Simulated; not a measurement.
# Bi2Na6, a composed functional: a self-consistent calculation at fixed positions

Program: an electronic-structure code (development build), plane waves with its own PAW datasets. The cell is a known structure type with other elements put in, at an estimated volume, with no exact symmetry. It was generated, and needn't be a real material.

## Input

Lengths are in Å, energies in eV and positions fractional. Keys for the starting density, mixing and convergence are left out.

```yaml
crystal:
  lattice:
    - [5.48779733, -0.09798946, -0.06546628]
    - [-2.82876034, 4.90366314, 0.00660376]
    - [-0.11602009, -0.0534711, 10.16153607]
  atoms:
    - { symbol: Bi, position: [0.335757, 0.626094, 0.243358] }
    - { symbol: Bi, position: [0.704339, 0.358721, 0.758142] }
    - { symbol: Na, position: [0.002884, 0.020449, 0.276722] }
    - { symbol: Na, position: [0.018178, 0.018752, 0.725828] }
    - { symbol: Na, position: [0.296874, 0.659648, 0.585686] }
    - { symbol: Na, position: [0.661433, 0.347498, 0.100885] }
    - { symbol: Na, position: [0.375979, 0.682272, 0.929763] }
    - { symbol: Na, position: [0.690325, 0.369429, 0.431474] }
kpoints:
  mp_grid: { grid: [4, 4, 2], shift: [0.5, 0.5, 0.5] }
magnetization:
  spin_polarized: false
scf:
  occupations: { method: fermi_dirac }
  lower_state_search: "off"
hamiltonian:
  pseudopotentials: { kind: paw }
  xc: { exchange: { rpw86: 0.41, slater: 0.59 }, correlation: lda }
basis:
  ecutwfc: 420
```

## Result

- Free energy: -33479.2565 eV per cell, -4184.9071 eV per atom (its zero depends on the PAW datasets)
- Energy extrapolated to zero smearing: -33479.2543 eV per cell
- Valence electrons: 84
- k-points at the start of the run: 16
- Spin: not polarised

Electrons near each atom are the smooth valence density's integral over a sphere (radii in Å: Bi 1.40, Na 1.40). The spheres may overlap, only waves up to 11 Å⁻¹ are summed, and the values aren't ionic charges.

| Atom | Electrons |
|---|---|
| Bi 1 | 12.93 |
| Bi 2 | 12.91 |
| Na 3 | 8.29 |
| Na 4 | 8.27 |
| Na 5 | 8.22 |
| Na 6 | 8.22 |
| Na 7 | 8.21 |
| Na 8 | 8.22 |

Long-wave Fourier components of the smooth valence density, as its integral over the cell times exp(-iG·r), in electrons:

| h k l | d, Å | Re | Im |
|---|---|---|---|
| 0 0 1 | 10.159 | -1.91 | -0.57 |
| 0 0 2 | 5.080 | -22.7 | -1.93 |
| 0 1 0 | 4.852 | -17.3 | -1.07 |
| 1 -1 0 | 4.849 | -8.19 | 1.61 |
| 1 0 0 | 4.704 | -8.41 | 1.06 |
| 1 -1 -1 | 4.402 | -8.03 | 5.85 |
| 0 1 -1 | 4.398 | -5.34 | -1.15 |
| 0 1 1 | 4.359 | 2.91 | 3.10 |
| 1 -1 1 | 4.350 | 7.16 | -2.00 |
| 1 0 -1 | 4.311 | 0.06 | -2.12 |
| 1 0 1 | 4.227 | -12.5 | 3.01 |
| 1 -1 -2 | 3.534 | -11.9 | -3.79 |
| 0 1 -2 | 3.529 | -9.00 | 2.56 |
| 1 0 -2 | 3.496 | -9.87 | -0.17 |

This state isn't known to be the ground state.
